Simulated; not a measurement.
# Te10Zr2, PBE: a self-consistent calculation at fixed positions

Program: an electronic-structure code (development build), plane waves with its own PAW datasets. The cell is a known structure type with other elements put in, then strained and with its atoms displaced. It was generated, and needn't be a real material.

## Input

Lengths are in Å, energies in eV and positions fractional. Keys for the starting density, mixing and convergence are left out.

```yaml
crystal:
  lattice:
    - [3.952725, -0.006087, 2.3e-05]
    - [1.987461, -7.207124, -0.001822]
    - [-8.0e-05, -0.003474, -13.646552]
  atoms:
    - { symbol: Te, position: [0.704621, 0.675143, 0.752954] }
    - { symbol: Te, position: [0.367994, 0.319422, 0.246044] }
    - { symbol: Te, position: [0.177763, 0.580504, 0.566367] }
    - { symbol: Te, position: [0.779383, 0.438923, 0.061961] }
    - { symbol: Te, position: [0.796647, 0.423799, 0.445602] }
    - { symbol: Te, position: [0.206891, 0.583961, 0.933949] }
    - { symbol: Zr, position: [0.304356, 0.391306, 0.748705] }
    - { symbol: Zr, position: [0.680535, 0.632349, 0.247408] }
    - { symbol: Te, position: [0.913019, 0.14386, 0.844107] }
    - { symbol: Te, position: [0.103148, 0.846667, 0.349307] }
    - { symbol: Te, position: [0.058521, 0.851328, 0.14896] }
    - { symbol: Te, position: [0.899591, 0.132747, 0.647393] }
kpoints:
  mp_grid: { grid: [5, 3, 2], shift: [0.0, 0.5, 0.5] }
magnetization:
  spin_polarized: false
scf:
  occupations: { method: fermi_dirac }
  lower_state_search: "off"
hamiltonian:
  pseudopotentials: { kind: paw }
  xc: pbe
basis:
  ecutwfc: 420
```

## Result

- Free energy: -78172.3472 eV per cell, -6514.3623 eV per atom (its zero depends on the PAW datasets)
- Energy extrapolated to zero smearing: -78172.3341 eV per cell
- Valence electrons: 184
- k-points at the start of the run: 15
- Spin: not polarised

Electrons near each atom are the smooth valence density's integral over a sphere (radii in Å: Te 1.40, Zr 1.40). The spheres may overlap, only waves up to 11 Å⁻¹ are summed, and the values aren't ionic charges.

| Atom | Electrons |
|---|---|
| Te 1 | 14.19 |
| Te 2 | 14.09 |
| Te 3 | 14.13 |
| Te 4 | 14.09 |
| Te 5 | 14.08 |
| Te 6 | 14.12 |
| Zr 7 | 10.12 |
| Zr 8 | 10.11 |
| Te 9 | 14.14 |
| Te 10 | 14.16 |
| Te 11 | 14.16 |
| Te 12 | 14.11 |

Long-wave Fourier components of the smooth valence density, as the integral over the cell of the density times exp(-iG·r), in electrons:

| h k l | d, Å | Re | Im |
|---|---|---|---|
| 0 0 1 | 13.647 | -0.02 | 1.64 |
| 0 1 0 | 7.204 | -43.2 | 4.45 |
| 0 0 2 | 6.823 | -26.7 | -2.31 |
| 0 1 1 | 6.372 | 13.5 | 0.95 |
| 0 1 -1 | 6.370 | -15.6 | 2.26 |
| 0 1 2 | 4.955 | -18.5 | 0.19 |
| 0 1 -2 | 4.953 | -17.3 | -0.57 |
| 0 0 3 | 4.549 | -3.72 | 0.68 |
| 0 1 3 | 3.847 | 3.49 | 2.78 |
| 0 1 -3 | 3.845 | 0.28 | 1.41 |
| 1 1 0 | 3.815 | 31.3 | 6.15 |
| 1 0 0 | 3.809 | 34.7 | 4.70 |
| 1 1 1 | 3.674 | 0.71 | -1.84 |
| 1 1 -1 | 3.674 | 0.33 | 2.92 |

This state isn't known to be the ground state.
